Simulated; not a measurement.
# V2F5, r2SCAN +U: a self-consistent calculation at fixed positions

Program: an electronic-structure code (development build), plane waves with its own PAW datasets. The cell is a crystal's, with a point defect. It was generated, and needn't be a real material.

## Input

Lengths are in Å, energies in eV and positions fractional. Keys for the starting density, mixing and convergence are left out.

```yaml
crystal:
  lattice:
    - [5.060394, 0.000639, -0.014287]
    - [-2.529643, 4.429833, -0.009898]
    - [-2.542396, 1.459339, 4.42063]
  atoms:
    - { symbol: V, position: [0.037504, 0.009172, 0.010654] }
    - { symbol: V, position: [0.525042, 0.512555, 0.499255] }
    - { symbol: F, position: [0.255329, 0.13631, 0.763989] }
    - { symbol: F, position: [0.844433, 0.375732, 0.733549] }
    - { symbol: F, position: [0.375775, 0.266429, 0.242181] }
    - { symbol: F, position: [0.74778, 0.882612, 0.248592] }
    - { symbol: F, position: [0.177719, 0.653456, 0.261899] }
kpoints:
  mp_grid: { grid: [4, 4, 4], shift: [0.0, 0.0, 0.5] }
magnetization:
  spin_polarized: false
scf:
  occupations: { method: fermi_dirac }
  lower_state_search: "off"
hamiltonian:
  pseudopotentials: { kind: paw }
  xc: r2scan
  hubbard:
    projectors: all-electron-ortho-atomic
    sites: [{ species: V, l: d, u_eff: 1.54 }]
basis:
  ecutwfc: 500
```

## Result

- Free energy: -9882.8581 eV per cell, -1411.8369 eV per atom (its zero depends on the PAW datasets)
- Energy extrapolated to zero smearing: -9882.7764 eV per cell
- Valence electrons: 61
- k-points at the start of the run: 32
- Spin: not polarised

Electrons near each atom are the smooth valence density's integral over a sphere (radii in Å: V 1.40, F 0.96). The spheres may overlap, only waves up to 11 Å⁻¹ are summed, and the values aren't ionic charges.

| Atom | Electrons |
|---|---|
| V 1 | 12.90 |
| V 2 | 13.32 |
| F 3 | 6.80 |
| F 4 | 6.82 |
| F 5 | 6.81 |
| F 6 | 6.78 |
| F 7 | 6.82 |

Eigenvalues of the Hubbard occupation matrices (for one spin):

- V 1 3d: 0.10 0.13 0.18 0.37 0.92
- V 2 3d: 0.12 0.17 0.17 0.25 0.95

Long-wave Fourier components of the smooth valence density, as its integral over the cell times exp(-iG·r), in electrons:

| h k l | d, Å | Re | Im |
|---|---|---|---|
| 0 0 1 | 4.419 | -0.23 | -7.16 |
| 0 1 0 | 4.211 | 0.10 | -5.86 |
| 1 -1 -1 | 4.172 | -5.30 | 3.62 |
| 1 0 0 | 4.160 | 1.33 | -5.61 |
| 1 0 -1 | 3.678 | 20.0 | -8.73 |
| 0 1 1 | 3.670 | 31.1 | -3.15 |
| 1 -1 0 | 3.660 | 19.5 | -6.01 |
| 0 1 -1 | 2.664 | 6.00 | -0.45 |
| 1 -1 -2 | 2.647 | 13.9 | 1.52 |
| 1 0 1 | 2.635 | 11.8 | 0.03 |
| 1 1 0 | 2.551 | 7.15 | 0.03 |
| 1 -2 -1 | 2.550 | 4.18 | 1.92 |
| 2 -1 -1 | 2.530 | -1.83 | -9.26 |
| 1 0 -2 | 2.279 | -2.77 | 3.84 |

This state isn't known to be the ground state.
